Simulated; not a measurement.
# F6KRb2Bi, CAM-B3LYP: a self-consistent calculation at fixed positions

Program: an electronic-structure code (development build), plane waves with its own PAW datasets. The cell is strained, with displaced atoms. It was generated, and needn't be a real material.

## Input

Lengths are in Å, energies in eV and positions fractional. Keys for the starting density, mixing and convergence are left out.

```yaml
crystal:
  lattice:
    - [0.005253, 4.513145, 4.588377]
    - [4.676979, -0.232449, 4.826078]
    - [4.5529, 4.626768, -0.10837]
  atoms:
    - { symbol: F, position: [0.778134, 0.223699, 0.226819] }
    - { symbol: F, position: [0.213624, 0.754022, 0.265319] }
    - { symbol: F, position: [0.25343, 0.766091, 0.751083] }
    - { symbol: F, position: [0.768981, 0.236925, 0.760285] }
    - { symbol: F, position: [0.228771, 0.217802, 0.743427] }
    - { symbol: F, position: [0.763967, 0.765302, 0.221748] }
    - { symbol: K, position: [0.521385, 0.488824, 0.505141] }
    - { symbol: Rb, position: [0.256629, 0.247062, 0.252009] }
    - { symbol: Rb, position: [0.755773, 0.768129, 0.752218] }
    - { symbol: Bi, position: [0.003803, 0.999525, 0.01888] }
kpoints:
  mp_grid: { grid: [2, 2, 2], shift: [0, 0, 0] }
magnetization:
  spin_polarized: false
scf:
  occupations: { method: fermi_dirac, width: 0.0158 }
hamiltonian:
  pseudopotentials: { kind: paw }
  xc: cam_b3lyp
basis:
  ecutwfc: 420
```

## Result

The hybrid ran on the mesh above. Its free energy and density were then corrected to a 4×3×4 mesh, by adding the change that a BLYP run showed between the two meshes.

- Free energy: -25412.3638 eV per cell, -2541.2364 eV per atom (its zero depends on the PAW datasets)
- Valence electrons: 84
- k-points at the start of the run: 8
- Spin: not polarised

Electrons near each atom are the smooth valence density's integral over a sphere (radii in Å: F 0.96, K 1.40, Rb 1.40, Bi 1.40). The spheres may overlap, only waves up to 11 Å⁻¹ are summed, and the values aren't ionic charges.

| Atom | Electrons |
|---|---|
| F 1 | 6.79 |
| F 2 | 6.74 |
| F 3 | 6.72 |
| F 4 | 6.72 |
| F 5 | 6.73 |
| F 6 | 6.72 |
| K 7 | 7.94 |
| Rb 8 | 7.41 |
| Rb 9 | 7.41 |
| Bi 10 | 12.82 |

Long-wave Fourier components of the smooth valence density, as its integral over the cell times exp(-iG·r), in electrons:

| h k l | d, Å | Re | Im |
|---|---|---|---|
| 0 1 0 | 5.636 | 9.87 | -0.23 |
| 0 0 1 | 5.439 | 5.98 | -0.83 |
| 1 1 1 | 5.280 | 9.03 | -0.19 |
| 1 0 0 | 5.274 | 9.12 | 0.70 |
| 1 1 0 | 4.750 | 18.7 | -0.33 |
| 1 0 1 | 4.676 | 18.1 | -0.32 |
| 0 1 1 | 4.610 | 18.3 | -0.04 |
| 0 1 -1 | 3.460 | 12.7 | 0.25 |
| 1 2 1 | 3.353 | 13.1 | -5.30 |
| 1 -1 0 | 3.323 | 12.3 | -0.46 |
| 1 0 -1 | 3.266 | 11.7 | 4.47 |
| 1 1 2 | 3.244 | 10.8 | -0.39 |
| 2 1 1 | 3.218 | 12.1 | -7.89 |
| 1 2 0 | 2.941 | -1.34 | -0.73 |

This state isn't known to be the ground state.
